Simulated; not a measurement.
# Co3GdB2, PBE +U: a self-consistent calculation at fixed positions

Program: an electronic-structure code (development build), plane waves with its own PAW datasets. The cell matches entry 1511012 of the Crystallography Open Database, at 0.987 times its volume per atom.

## Input

Lengths are in Å, energies in eV and positions fractional. Keys for the starting density, mixing and convergence are left out.

```yaml
crystal:
  lattice:
    - [5.03712871, 0.0, 0.0]
    - [-2.51856436, 4.36227892, 0.0]
    - [0.0, 0.0, 3.00594813]
  atoms:
    - { symbol: Co, position: [0.5, 0.0, 0.5] }
    - { symbol: Co, position: [0.5, 0.5, 0.5] }
    - { symbol: Co, position: [0.0, 0.5, 0.5] }
    - { symbol: Gd, position: [0.0, 0.0, 0.0] }
    - { symbol: B, position: [0.3333, 0.6667, 0.0] }
    - { symbol: B, position: [0.6666, 0.3333, 0.0] }
kpoints:
  mp_grid: { grid: [4, 4, 6], shift: [0.0, 0.0, 0.5] }
magnetization:
  spin_polarized: true
scf:
  occupations: { method: fermi_dirac }
hamiltonian:
  pseudopotentials: { kind: paw }
  xc: pbe
  hubbard:
    projectors: all-electron-ortho-atomic
    sites:
      - { species: Co, l: d, u_eff: 4.87 }
      - { species: Gd, l: f, u_eff: 3.84 }
basis:
  ecutwfc: 420
```

## Result

- Free energy: -25014.7807 eV per cell, -4169.1301 eV per atom (its zero depends on the PAW datasets)
- Energy extrapolated to zero smearing: -25014.7547 eV per cell
- Valence electrons: 75
- k-points at the start of the run: 21
- Spin: collinear
- Total spin moment of the cell: about 6.2 μB

Electrons near each atom are the smooth valence density's integral over a sphere (radii in Å: Co 1.39, Gd 1.40, B 1.15). The spheres may overlap, only waves up to 11 Å⁻¹ are summed, and the values aren't ionic charges. The spin moments are the program's own, from other spheres that don't overlap.

| Atom | Electrons | Spin moment, μB |
|---|---|---|
| Co 1 | 17.34 | 1.45 |
| Co 2 | 17.36 | -1.36 |
| Co 3 | 17.36 | -1.36 |
| Gd 4 | 15.85 | 7.14 |
| B 5 | 3.01 | 0.03 |
| B 6 | 3.01 | 0.03 |

Long-wave Fourier components of the smooth valence density, as its integral over the cell times exp(-iG·r), in electrons:

| h k l | d, Å | Re | Im |
|---|---|---|---|
| 1 0 0 | 4.362 | -3.20 | 0.00 |
| 1 -1 0 | 4.362 | -3.20 | 0.00 |
| 0 1 0 | 4.362 | -3.23 | 0.00 |
| 0 0 1 | 3.006 | -24.7 | 0.00 |
| 2 -1 0 | 2.519 | -0.77 | 0.00 |
| 1 1 0 | 2.519 | -0.82 | 0.00 |
| 1 -2 0 | 2.519 | -0.82 | 0.00 |
| 1 0 1 | 2.475 | 18.9 | 0.00 |
| 1 0 -1 | 2.475 | 18.9 | 0.00 |
| 1 -1 1 | 2.475 | 18.9 | 0.00 |
| 1 -1 -1 | 2.475 | 18.9 | 0.00 |
| 0 1 1 | 2.475 | 18.9 | 0.00 |
| 0 1 -1 | 2.475 | 18.9 | 0.00 |
| 2 0 0 | 2.181 | 37.4 | 0.00 |

This state isn't known to be the ground state.
